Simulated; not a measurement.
# Sn6Sr2Ni2, r2SCAN: a self-consistent calculation at fixed positions

Program: an electronic-structure code (development build), plane waves with its own PAW datasets. The cell is a crystal's, with a point defect. It was generated, and needn't be a real material.

## Input

Lengths are in Å, energies in eV and positions fractional. Keys for the starting density, mixing and convergence are left out.

```yaml
crystal:
  lattice:
    - [-2.442388, 7.188365, 5.404362]
    - [4.882307, 0.037775, -0.050447]
    - [2.517938, 2.549093, -5.571378]
  atoms:
    - { symbol: Sn, position: [0.405838, 0.277272, 0.90052] }
    - { symbol: Sn, position: [0.858447, 0.235104, 0.372949] }
    - { symbol: Sr, position: [0.142082, 0.736745, 0.625155] }
    - { symbol: Sn, position: [0.610235, 0.724785, 0.105358] }
    - { symbol: Sn, position: [0.213328, 0.435423, 0.387883] }
    - { symbol: Sn, position: [0.685966, 0.363068, 0.878339] }
    - { symbol: Ni, position: [0.311624, 0.63443, 0.016451] }
    - { symbol: Ni, position: [0.817026, 0.710979, 0.508935] }
    - { symbol: Sr, position: [0.012543, 0.037392, 0.977798] }
    - { symbol: Sn, position: [0.49091, 0.00765, 0.490567] }
kpoints:
  mp_grid: { grid: [2, 4, 3], shift: [0.5, 0.5, 0.5] }
magnetization:
  spin_polarized: false
scf:
  occupations: { method: fermi_dirac }
  lower_state_search: "off"
hamiltonian:
  pseudopotentials: { kind: paw }
  xc: r2scan
basis:
  ecutwfc: 500
```

## Result

- Free energy: -55031.5729 eV per cell, -5503.1573 eV per atom (its zero depends on the PAW datasets)
- Energy extrapolated to zero smearing: -55031.4783 eV per cell
- Valence electrons: 140
- k-points at the start of the run: 12
- Spin: not polarised

Electrons near each atom are the smooth valence density's integral over a sphere (radii in Å: Sn 1.40, Sr 1.40, Ni 1.38). The spheres may overlap, only waves up to 11 Å⁻¹ are summed, and the values aren't ionic charges.

| Atom | Electrons |
|---|---|
| Sn 1 | 12.37 |
| Sn 2 | 12.29 |
| Sr 3 | 8.29 |
| Sn 4 | 12.26 |
| Sn 5 | 12.35 |
| Sn 6 | 12.37 |
| Ni 7 | 17.63 |
| Ni 8 | 17.56 |
| Sr 9 | 7.97 |
| Sn 10 | 12.01 |

Long-wave Fourier components of the smooth valence density, as the integral over the cell of the density times exp(-iG·r), in electrons:

| h k l | d, Å | Re | Im |
|---|---|---|---|
| 1 0 0 | 8.790 | -12.7 | 1.80 |
| 0 0 1 | 5.957 | 0.40 | -3.24 |
| 1 0 -1 | 5.501 | -24.5 | -11.1 |
| 1 0 1 | 4.508 | -20.1 | -19.4 |
| 1 -1 -1 | 4.496 | -17.8 | 8.39 |
| 0 1 0 | 4.428 | -17.1 | 8.90 |
| 2 0 0 | 4.395 | -19.5 | 13.9 |
| 0 1 1 | 4.333 | -7.77 | -3.10 |
| 1 -1 0 | 4.253 | 0.76 | 8.21 |
| 2 0 -1 | 3.959 | 1.46 | -10.9 |
| 2 -1 -1 | 3.738 | -4.33 | -10.0 |
| 1 1 0 | 3.712 | 2.01 | 9.80 |
| 1 1 1 | 3.472 | 29.0 | 1.17 |
| 2 -1 0 | 3.421 | 27.5 | 11.8 |

This state isn't known to be the ground state. Spin polarisation was switched off, and a magnetic state may lie much lower.
